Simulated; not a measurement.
# I2Cd4As6, r2SCAN: a self-consistent calculation at fixed positions

Program: an electronic-structure code (development build), plane waves with its own PAW datasets. The cell is a slab in vacuum. It was generated, and needn't be a real material.

## Input

Lengths are in Å, energies in eV and positions fractional. Keys for the starting density, mixing and convergence are left out.

```yaml
crystal:
  lattice:
    - [6.246556, 0.0, 0.0]
    - [-0.687574, -6.315172, 0.0]
    - [0.0, 0.0, 23.42580345]
  atoms:
    - { symbol: I, position: [0.875749, 0.675577, 0.36284775] }
    - { symbol: I, position: [0.702665, 0.977453, 0.54074147] }
    - { symbol: Cd, position: [0.846053, 0.210946, 0.39639482] }
    - { symbol: Cd, position: [0.242274, 0.987111, 0.54584438] }
    - { symbol: Cd, position: [0.382911, 0.658826, 0.37458403] }
    - { symbol: Cd, position: [0.698835, 0.460869, 0.5393774] }
    - { symbol: As, position: [0.179273, 0.320316, 0.61586125] }
    - { symbol: As, position: [0.205139, 0.122576, 0.44386592] }
    - { symbol: As, position: [0.463592, 0.121069, 0.38057524] }
    - { symbol: As, position: [0.148223, 0.614492, 0.52391603] }
    - { symbol: As, position: [0.449122, 0.488062, 0.46292517] }
    - { symbol: As, position: [0.551698, 0.50475, 0.63715225] }
kpoints:
  mp_grid: { grid: [3, 3, 1], shift: [0.5, 0.5, 0.0] }
magnetization:
  spin_polarized: false
scf:
  occupations: { method: gaussian, width: 0.2013 }
  lower_state_search: "off"
hamiltonian:
  pseudopotentials: { kind: paw }
  xc: r2scan
efield:
  axis: 3
  dipole_correction: true
basis:
  ecutwfc: 500
```

## Result

- Free energy: -77313.4115 eV per cell, -6442.7843 eV per atom (its zero depends on the PAW datasets)
- Energy extrapolated to zero smearing: -77313.3527 eV per cell
- Valence electrons: 204
- k-points at the start of the run: 5
- Spin: not polarised

Electrons near each atom are the smooth valence density's integral over a sphere (radii in Å: I 1.40, Cd 1.40, As 1.40). The spheres may overlap, only waves up to 11 Å⁻¹ are summed, and the values aren't ionic charges.

| Atom | Electrons |
|---|---|
| I 1 | 15.09 |
| I 2 | 15.11 |
| Cd 3 | 18.75 |
| Cd 4 | 18.87 |
| Cd 5 | 18.69 |
| Cd 6 | 18.87 |
| As 7 | 13.78 |
| As 8 | 14.26 |
| As 9 | 14.28 |
| As 10 | 13.98 |
| As 11 | 14.21 |
| As 12 | 13.81 |

Long-wave Fourier components of the smooth valence density, as its integral over the cell times exp(-iG·r), in electrons:

| h k l | d, Å | Re | Im |
|---|---|---|---|
| 0 0 1 | 23.426 | -170 | -19.4 |
| 0 0 2 | 11.713 | 88.4 | 23.8 |
| 0 0 3 | 7.809 | -5.04 | -8.14 |
| 0 1 0 | 6.315 | -20.2 | -12.5 |
| 1 0 0 | 6.210 | -22.8 | -12.4 |
| 0 1 1 | 6.098 | 20.0 | 3.32 |
| 0 1 -1 | 6.098 | 6.15 | 20.6 |
| 1 0 1 | 6.003 | 22.3 | 11.3 |
| 1 0 -1 | 6.003 | 13.2 | 13.2 |
| 0 0 4 | 5.856 | -40.0 | -19.9 |
| 0 1 2 | 5.559 | -2.42 | 2.10 |
| 0 1 -2 | 5.559 | 7.01 | -20.0 |
| 1 0 2 | 5.487 | -10.6 | -12.0 |
| 1 0 -2 | 5.487 | -1.09 | -10.4 |

This state isn't known to be the ground state.
